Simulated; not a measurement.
# PrO3Ba, r2SCAN +U with spin-orbit coupling: a self-consistent calculation at fixed positions

Program: an electronic-structure code (development build), plane waves with its own PAW datasets. The cell is a known structure type with other elements put in, at an estimated volume. It was generated, and needn't be a real material.

## Input

Lengths are in Å, energies in eV and positions fractional. Keys for the starting density, mixing and convergence are left out.

```yaml
crystal:
  lattice:
    - [4.47085993, 0.0, 0.0]
    - [0.0, 4.47085993, 0.0]
    - [0.0, 0.0, 4.47085993]
  atoms:
    - { symbol: Pr, position: [0.0, 0.0, 0.0] }
    - { symbol: O, position: [0.5, 0.0, 0.0] }
    - { symbol: O, position: [0.0, 0.5, 0.0] }
    - { symbol: O, position: [0.0, 0.0, 0.5] }
    - { symbol: Ba, position: [0.5, 0.5, 0.5] }
kpoints:
  mp_grid: { grid: [4, 4, 4], shift: [0.0, 0.0, 0.0] }
magnetization:
  noncollinear: true
  spin_orbit: true
scf:
  occupations: { method: fermi_dirac }
hamiltonian:
  pseudopotentials: { kind: paw_fr }
  xc: r2scan
  hubbard:
    projectors: all-electron-ortho-atomic
    sites: [{ species: Pr, l: f, u_eff: 5.81 }]
basis:
  ecutwfc: 500
```

## Result

- Free energy: -14594.6855 eV per cell, -2918.9371 eV per atom (its zero depends on the PAW datasets)
- Energy extrapolated to zero smearing: -14594.6615 eV per cell
- Valence electrons: 41
- k-points at the start of the run: 36 (the crystal's symmetry wasn't imposed)
- Spin: spinor wavefunctions, with every site's spin moment under 0.01 μB

Electrons near each atom are the smooth valence density's integral over a sphere (radii in Å: Pr 1.40, O 0.95, Ba 1.40). The spheres may overlap, only waves up to 11 Å⁻¹ are summed, and the values aren't ionic charges.

| Atom | Electrons |
|---|---|
| Pr 1 | 10.60 |
| O 2 | 5.67 |
| O 3 | 5.67 |
| O 4 | 5.67 |
| Ba 5 | 7.28 |

Eigenvalues of the Hubbard occupation matrices (spin and orbital together):

- Pr 1 4f: 0.00 0.00 0.02 0.02 0.02 0.02 0.02 0.02 0.05 0.05 0.05 0.05 0.76 0.76

Long-wave Fourier components of the smooth valence density, as the integral over the cell of the density times exp(-iG·r), in electrons:

| h k l | d, Å | Re | Im |
|---|---|---|---|
| 0 0 1 | 4.471 | 8.08 | 0.00 |
| 0 1 0 | 4.471 | 8.08 | 0.00 |
| 1 0 0 | 4.471 | 8.08 | 0.00 |
| 0 1 1 | 3.161 | 4.92 | 0.00 |
| 0 1 -1 | 3.161 | 4.89 | 0.00 |
| 1 0 1 | 3.161 | 4.92 | 0.00 |
| 1 0 -1 | 3.161 | 4.89 | 0.00 |
| 1 1 0 | 3.161 | 4.89 | 0.00 |
| 1 -1 0 | 3.161 | 4.92 | 0.00 |
| 1 1 1 | 2.581 | -10.4 | 0.00 |
| 1 1 -1 | 2.581 | -10.4 | 0.00 |
| 1 -1 1 | 2.581 | -10.4 | 0.00 |
| 1 -1 -1 | 2.581 | -10.4 | 0.00 |
| 0 0 2 | 2.235 | 15.3 | 0.00 |

This state isn't known to be the ground state. An open f shell has many self-consistent states, and a run often ends in a higher one.
